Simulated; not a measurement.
# Au3Pr3In3, r2SCAN: a self-consistent calculation at fixed positions

Program: an electronic-structure code (development build), plane waves with its own PAW datasets. The cell is strained, with displaced atoms. It was generated, and needn't be a real material.

## Input

Lengths are in Å, energies in eV and positions fractional. Keys for the starting density, mixing and convergence are left out.

```yaml
crystal:
  lattice:
    - [7.514801, -0.017019, -0.034293]
    - [-3.77214, 6.651738, 0.007639]
    - [-0.018683, -0.005981, 4.173135]
  atoms:
    - { symbol: Au, position: [0.334299, 0.660434, 0.998541] }
    - { symbol: Au, position: [0.665882, 0.33203, 0.005302] }
    - { symbol: Au, position: [0.994681, 0.997306, 0.506113] }
    - { symbol: Pr, position: [0.590824, 0.999661, 0.511509] }
    - { symbol: Pr, position: [0.413845, 0.408335, 0.501431] }
    - { symbol: Pr, position: [0.990509, 0.581174, 0.503863] }
    - { symbol: In, position: [0.244039, 0.996819, 0.999472] }
    - { symbol: In, position: [0.752013, 0.755982, 0.996767] }
    - { symbol: In, position: [0.996578, 0.237699, 0.991973] }
kpoints:
  mp_grid: { grid: [3, 3, 4], shift: [0.0, 0.0, 0.0] }
magnetization:
  spin_polarized: false
scf:
  occupations: { method: fermi_dirac }
  lower_state_search: standard
hamiltonian:
  pseudopotentials: { kind: paw }
  xc: r2scan
basis:
  ecutwfc: 500
```

## Result

- Free energy: -77174.9319 eV per cell, -8574.9924 eV per atom (its zero depends on the PAW datasets)
- Energy extrapolated to zero smearing: -77174.4031 eV per cell
- Valence electrons: 135
- k-points at the start of the run: 19
- Spin: not polarised

Electrons near each atom are the smooth valence density's integral over a sphere (radii in Å: Au 1.40, Pr 1.40, In 1.40). The spheres may overlap, only waves up to 11 Å⁻¹ are summed, and the values aren't ionic charges.

| Atom | Electrons |
|---|---|
| Au 1 | 17.99 |
| Au 2 | 18.02 |
| Au 3 | 18.08 |
| Pr 4 | 10.42 |
| Pr 5 | 10.42 |
| Pr 6 | 10.41 |
| In 7 | 11.59 |
| In 8 | 11.62 |
| In 9 | 11.61 |

Long-wave Fourier components of the smooth valence density, as its integral over the cell times exp(-iG·r), in electrons:

| h k l | d, Å | Re | Im |
|---|---|---|---|
| 0 1 0 | 6.643 | 4.70 | -0.46 |
| 1 -1 0 | 6.553 | 5.60 | 0.61 |
| 1 0 0 | 6.528 | 4.36 | 1.73 |
| 0 0 1 | 4.173 | 19.3 | 1.78 |
| 1 -2 0 | 3.823 | 24.7 | -3.45 |
| 1 1 0 | 3.808 | 24.6 | -2.42 |
| 2 -1 0 | 3.757 | 23.5 | 3.01 |
| 0 1 -1 | 3.538 | -12.3 | -1.00 |
| 1 0 -1 | 3.531 | -13.1 | -1.64 |
| 1 -1 -1 | 3.530 | -11.2 | 0.14 |
| 0 1 1 | 3.529 | -12.8 | 1.07 |
| 1 -1 1 | 3.510 | -13.4 | 0.90 |
| 1 0 1 | 3.501 | -12.9 | -0.03 |
| 0 2 0 | 3.322 | 4.76 | -0.05 |

This state isn't known to be the ground state.
